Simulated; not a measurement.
# In2Ca4Al2, a composed functional: a self-consistent calculation at fixed positions

Program: an electronic-structure code (development build), plane waves with its own PAW datasets. The cell is a known structure type with other elements put in, at an estimated volume, with no exact symmetry. It was generated, and needn't be a real material.

## Input

Lengths are in Å, energies in eV and positions fractional. Keys for the starting density, mixing and convergence are left out.

```yaml
crystal:
  lattice:
    - [3.66912612, 0.02136286, 0.06859246]
    - [1.77346087, -10.29213357, 0.18355839]
    - [-0.09649885, 0.07341975, -5.05961053]
  atoms:
    - { symbol: In, position: [0.021117, 0.92185, 0.744502] }
    - { symbol: In, position: [0.97425, 0.087632, 0.243192] }
    - { symbol: Ca, position: [0.219017, 0.561766, 0.739923] }
    - { symbol: Ca, position: [0.761145, 0.434612, 0.244487] }
    - { symbol: Al, position: [0.812711, 0.395422, 0.761624] }
    - { symbol: Al, position: [0.200822, 0.598709, 0.250964] }
    - { symbol: Ca, position: [0.386008, 0.239393, 0.750497] }
    - { symbol: Ca, position: [0.627177, 0.758231, 0.249197] }
kpoints:
  mp_grid: { grid: [5, 2, 4], shift: [0.0, 0.0, 0.0] }
magnetization:
  spin_polarized: false
scf:
  occupations: { method: fermi_dirac }
  lower_state_search: "off"
hamiltonian:
  pseudopotentials: { kind: paw }
  xc: { exchange: { rpbe: 0.53, b88: 0.47 }, correlation: pbe }
basis:
  ecutwfc: 420
```

## Result

- Free energy: -19580.6287 eV per cell, -2447.5786 eV per atom (its zero depends on the PAW datasets)
- Energy extrapolated to zero smearing: -19580.5117 eV per cell
- Valence electrons: 72
- k-points at the start of the run: 22
- Spin: not polarised

Electrons near each atom are the smooth valence density's integral over a sphere (radii in Å: In 1.40, Ca 1.40, Al 1.40). The spheres may overlap, only waves up to 11 Å⁻¹ are summed, and the values aren't ionic charges.

| Atom | Electrons |
|---|---|
| In 1 | 11.38 |
| In 2 | 11.38 |
| Ca 3 | 8.96 |
| Ca 4 | 8.98 |
| Al 5 | 2.58 |
| Al 6 | 2.57 |
| Ca 7 | 8.73 |
| Ca 8 | 8.70 |

Long-wave Fourier components of the smooth valence density, as its integral over the cell times exp(-iG·r), in electrons:

| h k l | d, Å | Re | Im |
|---|---|---|---|
| 0 1 0 | 10.299 | 0.82 | -0.91 |
| 0 2 0 | 5.149 | 7.19 | -0.57 |
| 0 0 1 | 5.055 | 0.05 | -0.01 |
| 0 1 -1 | 4.592 | -0.84 | -1.16 |
| 0 1 1 | 4.486 | 1.12 | -0.35 |
| 0 2 -1 | 3.662 | 6.20 | -1.08 |
| 1 0 0 | 3.618 | 10.5 | 0.71 |
| 1 1 0 | 3.602 | 10.9 | 0.30 |
| 0 2 1 | 3.556 | -6.30 | 0.99 |
| 0 3 0 | 3.433 | -6.04 | -0.17 |
| 1 -1 0 | 3.252 | 13.0 | -0.02 |
| 1 2 0 | 3.218 | 9.12 | -1.25 |
| 1 1 -1 | 2.994 | 23.1 | -0.33 |
| 1 0 -1 | 2.988 | -20.1 | 0.24 |

This state isn't known to be the ground state.
